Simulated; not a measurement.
# V2P2, r2SCAN +U: a self-consistent calculation at fixed positions

Program: an electronic-structure code (development build), plane waves with its own PAW datasets. The cell is a known structure type with other elements put in, at an estimated volume. It was generated, and needn't be a real material.

## Input

Lengths are in Å, energies in eV and positions fractional. Keys for the starting density, mixing and convergence are left out.

```yaml
crystal:
  lattice:
    - [5.09612356, 2.54806178, 2.54806178]
    - [2.54806178, 5.09612356, 2.54806178]
    - [2.54806178, 2.54806178, 5.09612356]
  symmetry: { detect: false, time_reversal: true }
  atoms:
    - { symbol: V, position: [0.0, 0.0, 0.0], spin: 2.0 }
    - { symbol: V, position: [0.5, 0.5, 0.5], spin: -2.0 }
    - { symbol: P, position: [0.25, 0.25, 0.25] }
    - { symbol: P, position: [0.75, 0.75, 0.75] }
kpoints:
  mp_grid: { grid: [6, 6, 6], shift: [0.5, 0.5, 0.5] }
magnetization:
  spin_polarized: true
scf:
  occupations: { method: fermi_dirac }
  lower_state_search: "off"
hamiltonian:
  pseudopotentials: { kind: paw }
  xc: r2scan
  hubbard:
    projectors: all-electron-ortho-atomic
    sites: [{ l: d, u_eff: 3.33, site: 0 }, { l: d, u_eff: 3.33, site: 1 }]
basis:
  ecutwfc: 500
```

## Result

- Free energy: -7350.2277 eV per cell, -1837.5569 eV per atom (its zero depends on the PAW datasets)
- Energy extrapolated to zero smearing: -7350.2179 eV per cell
- Valence electrons: 36
- k-points at the start of the run: 108
- Spin: collinear
- Total spin moment of the cell: about 0.0 μB

Electrons near each atom are the smooth valence density's integral over a sphere (radii in Å: V 1.40, P 1.39). The spheres may overlap, only waves up to 11 Å⁻¹ are summed, and the values aren't ionic charges. The spin moments are the program's own, from other spheres that don't overlap.

| Atom | Electrons | Spin moment, μB |
|---|---|---|
| V 1 | 11.99 | 2.11 |
| V 2 | 11.99 | -2.11 |
| P 3 | 4.77 | 0.00 |
| P 4 | 4.77 | 0.00 |

Long-wave Fourier components of the smooth valence density, as the integral over the cell of the density times exp(-iG·r), in electrons:

| h k l | d, Å | Re | Im |
|---|---|---|---|
| 0 0 1 | 3.073 | 0.03 | 0.00 |
| 1 0 0 | 3.073 | -0.03 | 0.00 |
| 1 0 1 | 2.942 | 12.8 | 0.00 |
| 1 1 0 | 2.942 | 12.8 | 0.00 |
| 0 1 1 | 2.942 | 12.8 | 0.00 |
| 2 2 2 | 2.942 | 12.8 | 0.00 |
| 1 1 2 | 2.548 | 16.8 | 0.00 |
| 1 2 1 | 2.548 | 17.0 | 0.00 |
| 2 1 1 | 2.548 | 16.8 | 0.00 |
| 1 2 2 | 2.338 | 0.07 | 0.00 |
| 2 2 1 | 2.338 | -0.07 | 0.00 |
| 2 2 3 | 1.962 | 0.17 | 0.00 |
| 3 2 2 | 1.962 | -0.17 | 0.00 |
| 0 1 -1 | 1.802 | 10.2 | 0.00 |

This state isn't known to be the ground state.
